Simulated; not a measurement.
# Pt3BNd, PBE: a self-consistent calculation at fixed positions

Program: an electronic-structure code (development build), plane waves with its own PAW datasets. The cell matches entry 1511262 of the Crystallography Open Database, at 1.037 times its volume per atom.

## Input

Lengths are in Å, energies in eV and positions fractional. Keys for the starting density, mixing and convergence are left out.

```yaml
crystal:
  lattice:
    - [4.037056, 0.0, 0.0]
    - [0.0, 4.037056, 0.0]
    - [0.0, 0.0, 5.108308]
  atoms:
    - { symbol: Pt, position: [0.5, 0.5, 0.1059] }
    - { symbol: B, position: [0.5, 0.5, 0.662] }
    - { symbol: Pt, position: [0.0, 0.5, 0.5] }
    - { symbol: Pt, position: [0.5, 0.0, 0.5] }
    - { symbol: Nd, position: [0.0, 0.0, 0.0] }
kpoints:
  mp_grid: { grid: [5, 5, 4], shift: [0.0, 0.0, 0.0] }
magnetization:
  spin_polarized: false
scf:
  occupations: { method: fermi_dirac }
  lower_state_search: "off"
hamiltonian:
  pseudopotentials: { kind: paw }
  xc: pbe
basis:
  ecutwfc: 420
```

## Result

- Free energy: -45058.6380 eV per cell, -9011.7276 eV per atom (its zero depends on the PAW datasets)
- Energy extrapolated to zero smearing: -45058.3317 eV per cell
- Valence electrons: 71
- k-points at the start of the run: 18
- Spin: not polarised

Electrons near each atom are the smooth valence density's integral over a sphere (radii in Å: Pt 1.40, B 1.15, Nd 1.40). The spheres may overlap, only waves up to 11 Å⁻¹ are summed, and the values aren't ionic charges.

| Atom | Electrons |
|---|---|
| Pt 1 | 17.13 |
| B 2 | 3.01 |
| Pt 3 | 17.12 |
| Pt 4 | 17.12 |
| Nd 5 | 11.58 |

Long-wave Fourier components of the smooth valence density, as its integral over the cell times exp(-iG·r), in electrons:

| h k l | d, Å | Re | Im |
|---|---|---|---|
| 0 0 1 | 5.108 | -8.89 | -7.28 |
| 0 1 0 | 4.037 | -6.51 | 0.00 |
| 1 0 0 | 4.037 | -6.51 | 0.00 |
| 0 1 1 | 3.167 | -1.33 | 5.74 |
| 0 1 -1 | 3.167 | -1.33 | -5.74 |
| 1 0 1 | 3.167 | -1.33 | 5.74 |
| 1 0 -1 | 3.167 | -1.33 | -5.74 |
| 1 1 0 | 2.855 | -3.00 | 0.00 |
| 1 -1 0 | 2.855 | -3.00 | 0.00 |
| 0 0 2 | 2.554 | 25.2 | -9.83 |
| 1 1 1 | 2.492 | 29.1 | -4.67 |
| 1 1 -1 | 2.492 | 29.1 | 4.67 |
| 1 -1 1 | 2.492 | 29.1 | -4.67 |
| 1 -1 -1 | 2.492 | 29.1 | 4.67 |

This state isn't known to be the ground state.
